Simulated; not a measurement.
# HgSe, r2SCAN: a self-consistent calculation at fixed positions

Program: an electronic-structure code (development build), plane waves with its own PAW datasets. The cell matches entry 1011199 of the Crystallography Open Database, at 1.047 times its volume per atom.

## Input

Lengths are in Å, energies in eV and positions fractional. Keys for the starting density, mixing and convergence are left out.

```yaml
crystal:
  lattice:
    - [0.0, 3.06635315, 3.06635315]
    - [3.06635315, 0.0, 3.06635315]
    - [3.06635315, 3.06635315, 0.0]
  atoms:
    - { symbol: Hg, position: [0.0, 0.0, 0.0] }
    - { symbol: Se, position: [0.25, 0.25, 0.25] }
kpoints:
  mp_grid: { grid: [5, 5, 5], shift: [0.0, 0.0, 0.0] }
magnetization:
  spin_polarized: false
scf:
  occupations: { method: fermi_dirac }
  lower_state_search: "off"
hamiltonian:
  pseudopotentials: { kind: paw }
  xc: r2scan
basis:
  ecutwfc: 500
```

## Result

- Free energy: -19306.4370 eV per cell, -9653.2185 eV per atom (its zero depends on the PAW datasets)
- Energy extrapolated to zero smearing: -19306.4347 eV per cell
- Valence electrons: 36
- k-points at the start of the run: 10
- Spin: not polarised

Electrons near each atom are the smooth valence density's integral over a sphere (radii in Å: Hg 1.40, Se 1.40). The spheres may overlap, only waves up to 11 Å⁻¹ are summed, and the values aren't ionic charges.

| Atom | Electrons |
|---|---|
| Hg 1 | 18.61 |
| Se 2 | 15.04 |

Long-wave Fourier components of the smooth valence density, as its integral over the cell times exp(-iG·r), in electrons:

| h k l | d, Å | Re | Im |
|---|---|---|---|
| 0 1 0 | 3.541 | 14.1 | -12.0 |
| 1 0 0 | 3.541 | 14.1 | -12.0 |
| 0 0 1 | 3.541 | 14.1 | -12.0 |
| 1 1 1 | 3.541 | 14.1 | 12.0 |
| 0 1 1 | 3.066 | 1.69 | 0.00 |
| 1 0 1 | 3.066 | 1.69 | 0.00 |
| 1 1 0 | 3.066 | 1.69 | 0.00 |
| 0 1 -1 | 2.168 | 17.2 | 0.00 |
| 1 0 -1 | 2.168 | 17.2 | 0.00 |
| 1 1 2 | 2.168 | 17.2 | 0.00 |
| 1 2 1 | 2.168 | 17.2 | 0.00 |
| 1 -1 0 | 2.168 | 17.2 | 0.00 |
| 2 1 1 | 2.168 | 17.2 | 0.00 |
| 0 2 1 | 1.849 | 6.81 | 7.14 |

This state isn't known to be the ground state.
